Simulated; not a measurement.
# O2Cd2Br2Zn, PBE: a self-consistent calculation at fixed positions

Program: an electronic-structure code (development build), plane waves with its own PAW datasets. The cell is a crystal's, with a point defect. It was generated, and needn't be a real material.

## Input

Lengths are in Å, energies in eV and positions fractional. Keys for the starting density, mixing and convergence are left out.

```yaml
crystal:
  lattice:
    - [4.411057, 0.045483, 0.019626]
    - [0.045483, 4.274429, 0.01606]
    - [0.034882, 0.028545, 7.343851]
  atoms:
    - { symbol: O, position: [0.993969, 0.965467, 0.02034] }
    - { symbol: O, position: [0.47764, 0.51175, 0.004264] }
    - { symbol: Cd, position: [0.502787, 0.973962, 0.120618] }
    - { symbol: Cd, position: [0.032609, 0.461089, 0.834541] }
    - { symbol: Br, position: [0.513574, 0.975525, 0.625331] }
    - { symbol: Br, position: [0.993238, 0.567399, 0.371335] }
    - { symbol: Zn, position: [0.07572, 0.883585, 0.630924] }
kpoints:
  mp_grid: { grid: [4, 4, 3], shift: [0.0, 0.0, 0.0] }
magnetization:
  spin_polarized: false
scf:
  occupations: { method: fermi_dirac }
  lower_state_search: "off"
hamiltonian:
  pseudopotentials: { kind: paw }
  xc: pbe
basis:
  ecutwfc: 420
```

## Result

- Free energy: -26525.2540 eV per cell, -3789.3220 eV per atom (its zero depends on the PAW datasets)
- Energy extrapolated to zero smearing: -26525.2177 eV per cell
- Valence electrons: 78
- k-points at the start of the run: 26
- Spin: not polarised

Electrons near each atom are the smooth valence density's integral over a sphere (radii in Å: O 0.95, Cd 1.40, Br 1.40, Zn 1.40). The spheres may overlap, only waves up to 11 Å⁻¹ are summed, and the values aren't ionic charges.

| Atom | Electrons |
|---|---|
| O 1 | 5.44 |
| O 2 | 5.47 |
| Cd 3 | 18.57 |
| Cd 4 | 18.60 |
| Br 5 | 6.47 |
| Br 6 | 6.05 |
| Zn 7 | 11.93 |

Long-wave Fourier components of the smooth valence density, as its integral over the cell times exp(-iG·r), in electrons:

| h k l | d, Å | Re | Im |
|---|---|---|---|
| 0 0 1 | 7.343 | 18.4 | 10.3 |
| 1 0 0 | 4.410 | 8.45 | -7.52 |
| 0 1 0 | 4.274 | 7.60 | 9.37 |
| 1 0 1 | 3.796 | -3.23 | 23.9 |
| 1 0 -1 | 3.766 | -15.0 | -22.5 |
| 0 1 1 | 3.706 | -0.42 | -17.4 |
| 0 1 -1 | 3.682 | -2.75 | 8.66 |
| 0 0 2 | 3.672 | 2.52 | -12.5 |
| 1 1 0 | 3.102 | -15.8 | 2.02 |
| 1 -1 0 | 3.038 | -19.1 | -0.10 |
| 1 1 1 | 2.869 | -10.6 | 0.43 |
| 1 1 -1 | 2.845 | -7.86 | -4.81 |
| 1 0 2 | 2.834 | -8.77 | 22.2 |
| 1 0 -2 | 2.809 | -6.44 | -19.6 |

This state isn't known to be the ground state.
